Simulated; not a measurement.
# Yb2As2Mn2F2, PBE: a self-consistent calculation at fixed positions

Program: an electronic-structure code (development build), plane waves with its own PAW datasets. The cell is a known structure type with other elements put in, at an estimated volume. It was generated, and needn't be a real material.

## Input

Lengths are in Å, energies in eV and positions fractional. Keys for the starting density, mixing and convergence are left out.

```yaml
crystal:
  lattice:
    - [3.953138, 0.0, 0.0]
    - [0.0, 3.953138, 0.0]
    - [0.0, 0.0, 8.711086]
  atoms:
    - { symbol: Yb, position: [0.5, 0.0, 0.34531] }
    - { symbol: Yb, position: [0.0, 0.5, 0.65469] }
    - { symbol: As, position: [0.0, 0.5, 0.1684] }
    - { symbol: As, position: [0.5, 0.0, 0.8316] }
    - { symbol: Mn, position: [0.0, 0.0, 0.0] }
    - { symbol: Mn, position: [0.5, 0.5, 0.0] }
    - { symbol: F, position: [0.5, 0.5, 0.5] }
    - { symbol: F, position: [0.0, 0.0, 0.5] }
kpoints:
  mp_grid: { grid: [5, 5, 2], shift: [0.5, 0.5, 0.0] }
magnetization:
  spin_polarized: false
scf:
  occupations: { method: fermi_dirac }
  lower_state_search: "off"
hamiltonian:
  pseudopotentials: { kind: paw }
  xc: pbe
basis:
  ecutwfc: 420
```

## Result

- Free energy: -46724.5657 eV per cell, -5840.5707 eV per atom (its zero depends on the PAW datasets)
- Energy extrapolated to zero smearing: -46724.3641 eV per cell
- Valence electrons: 122
- k-points at the start of the run: 12
- Spin: not polarised

Electrons near each atom are the smooth valence density's integral over a sphere (radii in Å: Yb 1.40, As 1.40, Mn 1.40, F 0.96). The spheres may overlap, only waves up to 11 Å⁻¹ are summed, and the values aren't ionic charges.

| Atom | Electrons |
|---|---|
| Yb 1 | 22.01 |
| Yb 2 | 22.01 |
| As 3 | 14.32 |
| As 4 | 14.32 |
| Mn 5 | 14.61 |
| Mn 6 | 14.61 |
| F 7 | 6.74 |
| F 8 | 6.74 |

Long-wave Fourier components of the smooth valence density, as its integral over the cell times exp(-iG·r), in electrons:

| h k l | d, Å | Re | Im |
|---|---|---|---|
| 0 0 1 | 8.711 | 3.48 | 0.00 |
| 0 0 2 | 4.356 | 10.3 | 0.00 |
| 0 1 1 | 3.600 | 0.00 | -10.3 |
| 0 1 -1 | 3.600 | 0.00 | 10.3 |
| 1 0 1 | 3.600 | 0.00 | 10.3 |
| 1 0 -1 | 3.600 | 0.00 | -10.3 |
| 0 1 2 | 2.927 | 0.00 | 47.1 |
| 0 1 -2 | 2.927 | 0.00 | -47.1 |
| 1 0 2 | 2.927 | 0.00 | -47.1 |
| 1 0 -2 | 2.927 | 0.00 | 47.1 |
| 0 0 3 | 2.904 | 21.4 | 0.00 |
| 1 1 0 | 2.795 | -20.4 | 0.00 |
| 1 -1 0 | 2.795 | -20.4 | 0.00 |
| 1 1 1 | 2.662 | 17.2 | 0.00 |

This state isn't known to be the ground state.
